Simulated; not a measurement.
# Si6Nb10, PBE: a self-consistent calculation at fixed positions

Program: an electronic-structure code (development build), plane waves with its own PAW datasets. The cell is strained, with displaced atoms. It was generated, and needn't be a real material.

## Input

Lengths are in Å, energies in eV and positions fractional. Keys for the starting density, mixing and convergence are left out.

```yaml
crystal:
  lattice:
    - [0.014949, 0.001617, 5.031949]
    - [4.966045, -4.948522, 2.52914]
    - [4.988284, 4.98571, -2.499615]
  atoms:
    - { symbol: Si, position: [0.682313, 0.49469, 0.843858] }
    - { symbol: Si, position: [0.164896, 0.174866, 0.499535] }
    - { symbol: Si, position: [0.306943, 0.510138, 0.152834] }
    - { symbol: Si, position: [0.812776, 0.847589, 0.49204] }
    - { symbol: Nb, position: [0.217745, 0.855961, 0.298762] }
    - { symbol: Nb, position: [0.074753, 0.708793, 0.856285] }
    - { symbol: Nb, position: [0.777351, 0.145348, 0.697909] }
    - { symbol: Nb, position: [0.929888, 0.292561, 0.15045] }
    - { symbol: Nb, position: [0.27687, 0.292951, 0.847725] }
    - { symbol: Nb, position: [0.413805, 0.854354, 0.69088] }
    - { symbol: Nb, position: [0.708287, 0.709151, 0.147459] }
    - { symbol: Nb, position: [0.576506, 0.15675, 0.295578] }
    - { symbol: Si, position: [0.247973, 0.005771, 0.99418] }
    - { symbol: Si, position: [0.735775, 0.998245, 0.997203] }
    - { symbol: Nb, position: [0.755394, 0.504408, 0.500881] }
    - { symbol: Nb, position: [0.253516, 0.495123, 0.496891] }
kpoints:
  mp_grid: { grid: [4, 3, 3], shift: [0.0, 0.0, 0.5] }
magnetization:
  spin_polarized: false
scf:
  occupations: { method: gaussian, width: 0.2071 }
  lower_state_search: "off"
hamiltonian:
  pseudopotentials: { kind: paw }
  xc: pbe
basis:
  ecutwfc: 420
```

## Result

- Free energy: -49347.4561 eV per cell, -3084.2160 eV per atom (its zero depends on the PAW datasets)
- Energy extrapolated to zero smearing: -49347.3634 eV per cell
- Valence electrons: 154
- k-points at the start of the run: 19
- Spin: not polarised

Electrons near each atom are the smooth valence density's integral over a sphere (radii in Å: Si 1.40, Nb 1.40). The spheres may overlap, only waves up to 11 Å⁻¹ are summed, and the values aren't ionic charges.

| Atom | Electrons |
|---|---|
| Si 1 | 3.70 |
| Si 2 | 3.87 |
| Si 3 | 3.76 |
| Si 4 | 3.79 |
| Nb 5 | 11.52 |
| Nb 6 | 11.51 |
| Nb 7 | 11.54 |
| Nb 8 | 11.54 |
| Nb 9 | 11.55 |
| Nb 10 | 11.51 |
| Nb 11 | 11.54 |
| Nb 12 | 11.55 |
| Si 13 | 4.03 |
| Si 14 | 4.01 |
| Nb 15 | 11.72 |
| Nb 16 | 11.72 |

Long-wave Fourier components of the smooth valence density, as its integral over the cell times exp(-iG·r), in electrons:

| h k l | d, Å | Re | Im |
|---|---|---|---|
| 0 0 1 | 7.059 | -6.54 | -0.60 |
| 0 1 0 | 7.006 | -4.12 | -0.72 |
| 0 1 1 | 4.977 | 6.00 | 0.90 |
| 0 1 -1 | 4.968 | 5.76 | 0.02 |
| 1 1 0 | 4.502 | 0.12 | -0.51 |
| 1 0 0 | 4.490 | 0.23 | -0.83 |
| 1 1 -1 | 4.488 | 0.17 | 0.69 |
| 1 0 -1 | 4.480 | -0.32 | -0.45 |
| 0 0 2 | 3.529 | -13.6 | -0.76 |
| 0 2 0 | 3.503 | -15.9 | 0.78 |
| 1 1 1 | 3.348 | -14.7 | 0.10 |
| 1 0 1 | 3.342 | 15.5 | 0.33 |
| 1 2 0 | 3.336 | 16.7 | 0.53 |
| 1 1 -2 | 3.332 | 15.2 | -0.28 |

This state isn't known to be the ground state.
